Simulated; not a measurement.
# K2PtCl6, r2SCAN: a self-consistent calculation at fixed positions

Program: an electronic-structure code (development build), plane waves with its own PAW datasets. The cell matches entry 2105517 of the Crystallography Open Database, at 1.003 times its volume per atom.

## Input

Lengths are in Å, energies in eV and positions fractional. Keys for the starting density, mixing and convergence are left out.

```yaml
crystal:
  lattice:
    - [0.0, 4.8445128, 4.8445128]
    - [4.8445128, 0.0, 4.8445128]
    - [4.8445128, 4.8445128, 0.0]
  atoms:
    - { symbol: K, position: [0.25, 0.25, 0.25] }
    - { symbol: K, position: [0.75, 0.75, 0.75] }
    - { symbol: Pt, position: [0.0, 0.0, 0.0] }
    - { symbol: Cl, position: [0.76082, 0.23918, 0.23918] }
    - { symbol: Cl, position: [0.23918, 0.76082, 0.23918] }
    - { symbol: Cl, position: [0.23918, 0.76082, 0.76082] }
    - { symbol: Cl, position: [0.76082, 0.23918, 0.76082] }
    - { symbol: Cl, position: [0.23918, 0.23918, 0.76082] }
    - { symbol: Cl, position: [0.76082, 0.76082, 0.23918] }
kpoints:
  mp_grid: { grid: [3, 3, 3], shift: [0.0, 0.0, 0.0] }
magnetization:
  spin_polarized: false
scf:
  occupations: { method: fermi_dirac }
  lower_state_search: "off"
hamiltonian:
  pseudopotentials: { kind: paw }
  xc: r2scan
basis:
  ecutwfc: 500
```

## Result

- Free energy: -22135.9739 eV per cell, -2459.5527 eV per atom (its zero depends on the PAW datasets)
- Energy extrapolated to zero smearing: -22135.9739 eV per cell
- Valence electrons: 78
- k-points at the start of the run: 4
- Spin: not polarised

Electrons near each atom are the smooth valence density's integral over a sphere (radii in Å: K 1.40, Pt 1.40, Cl 1.28). The spheres may overlap, only waves up to 11 Å⁻¹ are summed, and the values aren't ionic charges.

| Atom | Electrons |
|---|---|
| K 1 | 7.80 |
| K 2 | 7.80 |
| Pt 3 | 17.21 |
| Cl 4 | 6.26 |
| Cl 5 | 6.26 |
| Cl 6 | 6.26 |
| Cl 7 | 6.26 |
| Cl 8 | 6.26 |
| Cl 9 | 6.26 |

Long-wave Fourier components of the smooth valence density, as its integral over the cell times exp(-iG·r), in electrons:

| h k l | d, Å | Re | Im |
|---|---|---|---|
| 0 0 1 | 5.594 | 17.6 | 0.00 |
| 0 1 0 | 5.594 | 17.6 | 0.00 |
| 1 0 0 | 5.594 | 17.6 | 0.00 |
| 1 1 1 | 5.594 | 17.6 | 0.00 |
| 0 1 1 | 4.845 | 11.5 | 0.00 |
| 1 0 1 | 4.845 | 11.5 | 0.00 |
| 1 1 0 | 4.845 | 11.5 | 0.00 |
| 0 1 -1 | 3.426 | 14.8 | 0.00 |
| 1 0 -1 | 3.426 | 14.8 | 0.00 |
| 1 1 2 | 3.426 | 14.8 | 0.00 |
| 1 2 1 | 3.426 | 14.8 | 0.00 |
| 1 -1 0 | 3.426 | 14.8 | 0.00 |
| 2 1 1 | 3.426 | 14.8 | 0.00 |
| 0 1 2 | 2.921 | 10.0 | 0.00 |

This state isn't known to be the ground state.
